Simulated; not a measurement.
# Mo6NaSe8, PBE: a self-consistent calculation at fixed positions

Program: an electronic-structure code (development build), plane waves with its own PAW datasets. The cell is a slab in vacuum. It was generated, and needn't be a real material.

## Input

Lengths are in Å, energies in eV and positions fractional. Keys for the starting density, mixing and convergence are left out.

```yaml
crystal:
  lattice:
    - [6.838044, 0.0, 0.0]
    - [-0.413883, 9.533554, 0.0]
    - [0.0, 0.0, 21.36612661]
  atoms:
    - { symbol: Mo, position: [0.431384, 0.969187, 0.47639464] }
    - { symbol: Mo, position: [0.240738, 0.732255, 0.51918974] }
    - { symbol: Mo, position: [0.564993, 0.708147, 0.44189435] }
    - { symbol: Mo, position: [0.603845, 0.636305, 0.56778858] }
    - { symbol: Mo, position: [0.781708, 0.882847, 0.52910081] }
    - { symbol: Mo, position: [0.450294, 0.904316, 0.60217403] }
    - { symbol: Na, position: [0.025979, 0.308339, 0.5224107] }
    - { symbol: Se, position: [0.768693, 0.92286, 0.40213369] }
    - { symbol: Se, position: [0.12541, 0.002244, 0.55023707] }
    - { symbol: Se, position: [0.375429, 0.490941, 0.49285631] }
    - { symbol: Se, position: [0.254746, 0.156577, 0.40879913] }
    - { symbol: Se, position: [0.886032, 0.61692, 0.48918754] }
    - { symbol: Se, position: [0.630851, 0.130872, 0.54997348] }
    - { symbol: Se, position: [0.225262, 0.789292, 0.39782597] }
    - { symbol: Se, position: [0.780528, 0.30005, 0.41530272] }
kpoints:
  mp_grid: { grid: [3, 2, 1], shift: [0.0, 0.0, 0.0] }
magnetization:
  spin_polarized: false
scf:
  occupations: { method: fermi_dirac, width: 0.0443 }
  lower_state_search: "off"
hamiltonian:
  pseudopotentials: { kind: paw }
  xc: pbe
efield:
  axis: 3
  dipole_correction: true
basis:
  ecutwfc: 420
```

## Result

- Free energy: -74971.7478 eV per cell, -4998.1165 eV per atom (its zero depends on the PAW datasets)
- Energy extrapolated to zero smearing: -74971.7023 eV per cell
- Valence electrons: 221
- k-points at the start of the run: 4
- Spin: not polarised

Electrons near each atom are the smooth valence density's integral over a sphere (radii in Å: Mo 1.40, Na 1.40, Se 1.40). The spheres may overlap, only waves up to 11 Å⁻¹ are summed, and the values aren't ionic charges.

| Atom | Electrons |
|---|---|
| Mo 1 | 12.63 |
| Mo 2 | 12.60 |
| Mo 3 | 12.63 |
| Mo 4 | 12.54 |
| Mo 5 | 12.57 |
| Mo 6 | 12.52 |
| Na 7 | 8.23 |
| Se 8 | 14.87 |
| Se 9 | 15.07 |
| Se 10 | 15.07 |
| Se 11 | 14.69 |
| Se 12 | 15.07 |
| Se 13 | 15.01 |
| Se 14 | 14.90 |
| Se 15 | 14.59 |

Long-wave Fourier components of the smooth valence density, as its integral over the cell times exp(-iG·r), in electrons:

| h k l | d, Å | Re | Im |
|---|---|---|---|
| 0 0 1 | 21.366 | -201 | -15.0 |
| 0 0 2 | 10.683 | 148 | 22.1 |
| 0 1 0 | 9.534 | 37.0 | 38.6 |
| 0 1 1 | 8.706 | -33.0 | -34.5 |
| 0 1 -1 | 8.706 | -27.2 | -35.7 |
| 0 0 3 | 7.122 | -80.9 | -17.1 |
| 0 1 2 | 7.113 | 16.9 | 23.5 |
| 0 1 -2 | 7.113 | 7.70 | 29.0 |
| 1 0 0 | 6.832 | -25.3 | 1.36 |
| 1 0 1 | 6.507 | 20.9 | -8.89 |
| 1 0 -1 | 6.507 | 23.4 | 5.73 |
| 1 0 2 | 5.755 | -12.1 | 12.1 |
| 1 0 -2 | 5.755 | -16.0 | -8.53 |
| 0 1 3 | 5.706 | 4.66 | -8.92 |

This state isn't known to be the ground state.
